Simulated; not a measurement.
# TbO2, PBE +U: a self-consistent calculation at fixed positions

Program: an electronic-structure code (development build), plane waves with its own PAW datasets. The cell is a known structure type with other elements put in, at an estimated volume. It was generated, and needn't be a real material.

## Input

Lengths are in Å, energies in eV and positions fractional. Keys for the starting density, mixing and convergence are left out.

```yaml
crystal:
  lattice:
    - [0.0, 2.53893688, 2.53893688]
    - [2.53893688, 0.0, 2.53893688]
    - [2.53893688, 2.53893688, 0.0]
  atoms:
    - { symbol: Tb, position: [0.0, 0.0, 0.0], spin: 7.0 }
    - { symbol: O, position: [0.25, 0.25, 0.25] }
    - { symbol: O, position: [0.75, 0.75, 0.75] }
kpoints:
  mp_grid: { grid: [6, 6, 6], shift: [0.0, 0.0, 0.0] }
magnetization:
  spin_polarized: true
scf:
  occupations: { method: fermi_dirac }
hamiltonian:
  pseudopotentials: { kind: paw }
  xc: pbe
  hubbard:
    projectors: all-electron-ortho-atomic
    sites: [{ species: Tb, l: f, u_eff: 3.59 }]
basis:
  ecutwfc: 420
```

## Result

- Free energy: -11081.1824 eV per cell, -3693.7275 eV per atom (its zero depends on the PAW datasets)
- Energy extrapolated to zero smearing: -11081.1797 eV per cell
- Valence electrons: 31
- k-points at the start of the run: 16
- Spin: collinear
- Total spin moment of the cell: about 7.0 μB

Electrons near each atom are the smooth valence density's integral over a sphere (radii in Å: Tb 1.40, O 0.95). The spheres may overlap, only waves up to 11 Å⁻¹ are summed, and the values aren't ionic charges. The spin moments are the program's own, from other spheres that don't overlap.

| Atom | Electrons | Spin moment, μB |
|---|---|---|
| Tb 1 | 17.15 | 6.41 |
| O 2 | 5.80 | 0.23 |
| O 3 | 5.80 | 0.23 |

Eigenvalues of the Hubbard occupation matrices (spin up; spin down):

- Tb 1 4f: 1.00 1.00 1.00 1.00 1.00 1.00 1.00; 0.03 0.03 0.03 0.09 0.09 0.09 0.26

Long-wave Fourier components of the smooth valence density, as its integral over the cell times exp(-iG·r), in electrons:

| h k l | d, Å | Re | Im |
|---|---|---|---|
| 0 0 1 | 2.932 | 11.2 | 0.00 |
| 0 1 0 | 2.932 | 11.2 | 0.00 |
| 1 0 0 | 2.932 | 11.2 | 0.00 |
| 1 1 1 | 2.932 | 11.2 | 0.00 |
| 0 1 1 | 2.539 | 1.78 | 0.00 |
| 1 0 1 | 2.539 | 1.78 | 0.00 |
| 1 1 0 | 2.539 | 1.78 | 0.00 |
| 0 1 -1 | 1.795 | 11.5 | 0.00 |
| 1 0 -1 | 1.795 | 11.5 | 0.00 |
| 1 1 2 | 1.795 | 11.5 | 0.00 |
| 1 2 1 | 1.795 | 11.5 | 0.00 |
| 1 -1 0 | 1.795 | 11.5 | 0.00 |
| 2 1 1 | 1.795 | 11.5 | 0.00 |
| 0 1 2 | 1.531 | 4.66 | 0.00 |

This state isn't known to be the ground state. An open f shell has many self-consistent states, and a run often ends in a higher one.
